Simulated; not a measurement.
# SrSe, a composed functional: a self-consistent calculation at fixed positions

Program: an electronic-structure code (development build), plane waves with its own PAW datasets. The cell is strained, with displaced atoms. It was generated, and needn't be a real material.

## Input

Lengths are in Å, energies in eV and positions fractional. Keys for the starting density, mixing and convergence are left out.

```yaml
crystal:
  lattice:
    - [0.005129, 3.146871, 3.151443]
    - [3.153176, 0.014192, 3.142381]
    - [3.175542, 3.160175, -0.008174]
  atoms:
    - { symbol: Sr, position: [0.08428, 0.984792, 0.950449] }
    - { symbol: Se, position: [0.546722, 0.531973, 0.436197] }
kpoints:
  mp_grid: { grid: [5, 5, 5], shift: [0.5, 0.5, 0.5] }
magnetization:
  spin_polarized: false
scf:
  occupations: { method: fermi_dirac, width: 0.0215 }
  lower_state_search: "off"
hamiltonian:
  pseudopotentials: { kind: paw }
  xc: { exchange: rpbe, correlation: lda }
basis:
  ecutwfc: 420
```

## Result

- Free energy: -9111.7583 eV per cell, -4555.8791 eV per atom (its zero depends on the PAW datasets)
- Energy extrapolated to zero smearing: -9111.7583 eV per cell
- Valence electrons: 26
- k-points at the start of the run: 63
- Spin: not polarised

Electrons near each atom are the smooth valence density's integral over a sphere (radii in Å: Sr 1.40, Se 1.40). The spheres may overlap, only waves up to 11 Å⁻¹ are summed, and the values aren't ionic charges.

| Atom | Electrons |
|---|---|
| Sr 1 | 8.04 |
| Se 2 | 15.18 |

Long-wave Fourier components of the smooth valence density, as the integral over the cell of the density times exp(-iG·r), in electrons:

| h k l | d, Å | Re | Im |
|---|---|---|---|
| 0 0 1 | 3.658 | -5.99 | -3.09 |
| 1 1 1 | 3.645 | -6.68 | 0.46 |
| 1 0 0 | 3.637 | -6.94 | 0.70 |
| 0 1 0 | 3.623 | -6.45 | 3.01 |
| 0 1 1 | 3.162 | 15.7 | 4.21 |
| 1 1 0 | 3.151 | 14.5 | -7.47 |
| 1 0 1 | 3.146 | 16.1 | 0.17 |
| 1 1 2 | 2.240 | 11.2 | 3.17 |
| 1 0 -1 | 2.238 | 8.62 | -7.74 |
| 2 1 1 | 2.227 | 10.3 | -5.03 |
| 0 1 -1 | 2.226 | 9.96 | -5.49 |
| 1 2 1 | 2.226 | 11.2 | -2.57 |
| 1 -1 0 | 2.220 | 10.9 | -2.51 |
| 0 1 2 | 1.913 | -4.48 | -2.78 |

This state isn't known to be the ground state.
